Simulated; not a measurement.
# F6TaHf, a composed functional: a self-consistent calculation at fixed positions

Program: an electronic-structure code (development build), plane waves with its own PAW datasets. The cell is a known structure type with other elements put in, then strained and with its atoms displaced. It was generated, and needn't be a real material.

## Input

Lengths are in Å, energies in eV and positions fractional. Keys for the starting density, mixing and convergence are left out.

```yaml
crystal:
  lattice:
    - [-0.135721, 4.120772, 4.041929]
    - [4.140557, -0.068938, 3.975146]
    - [4.125462, 4.038894, -0.053843]
  atoms:
    - { symbol: F, position: [0.248149, 0.23344, 0.7423] }
    - { symbol: F, position: [0.754607, 0.745949, 0.270617] }
    - { symbol: F, position: [0.780874, 0.265502, 0.224957] }
    - { symbol: F, position: [0.241799, 0.74598, 0.771166] }
    - { symbol: F, position: [0.232313, 0.742925, 0.232582] }
    - { symbol: F, position: [0.760581, 0.234381, 0.813944] }
    - { symbol: Ta, position: [0.507904, 0.491335, 0.468062] }
    - { symbol: Hf, position: [0.043828, 0.000433, 0.984909] }
kpoints:
  mp_grid: { grid: [4, 4, 4], shift: [0.0, 0.0, 0.5] }
magnetization:
  spin_polarized: false
scf:
  occupations: { method: fermi_dirac }
  lower_state_search: "off"
hamiltonian:
  pseudopotentials: { kind: paw }
  xc:
    exchange: { pbe: { weight: 1.0, kappa: 0.497, mu: 0.1619 } }
    correlation: lyp
basis:
  ecutwfc: 420
```

## Result

- Free energy: -30268.3585 eV per cell, -3783.5448 eV per atom (its zero depends on the PAW datasets)
- Energy extrapolated to zero smearing: -30268.2077 eV per cell
- Valence electrons: 81
- k-points at the start of the run: 32
- Spin: not polarised

Electrons near each atom are the smooth valence density's integral over a sphere (radii in Å: F 0.96, Ta 1.40, Hf 1.40). The spheres may overlap, only waves up to 11 Å⁻¹ are summed, and the values aren't ionic charges.

| Atom | Electrons |
|---|---|
| F 1 | 6.90 |
| F 2 | 6.73 |
| F 3 | 6.75 |
| F 4 | 6.73 |
| F 5 | 6.86 |
| F 6 | 6.76 |
| Ta 7 | 11.29 |
| Hf 8 | 25.32 |

Long-wave Fourier components of the smooth valence density, as its integral over the cell times exp(-iG·r), in electrons:

| h k l | d, Å | Re | Im |
|---|---|---|---|
| 1 0 0 | 4.859 | 14.1 | -5.32 |
| 0 1 0 | 4.755 | 12.0 | -0.45 |
| 0 0 1 | 4.736 | 16.0 | -0.27 |
| 1 1 1 | 4.654 | 17.1 | -5.75 |
| 0 1 1 | 4.197 | 40.8 | 3.77 |
| 1 0 1 | 4.112 | 41.5 | -2.20 |
| 1 1 0 | 4.034 | 39.9 | -6.30 |
| 1 -1 0 | 2.992 | 12.4 | -5.25 |
| 1 0 -1 | 2.952 | 11.7 | -5.57 |
| 1 1 2 | 2.886 | 13.6 | 3.46 |
| 2 1 1 | 2.883 | 11.5 | -8.04 |
| 0 1 -1 | 2.876 | 12.8 | -6.45 |
| 1 2 1 | 2.867 | 11.8 | -0.76 |
| 1 -1 -1 | 2.564 | 4.84 | -3.98 |

This state isn't known to be the ground state.
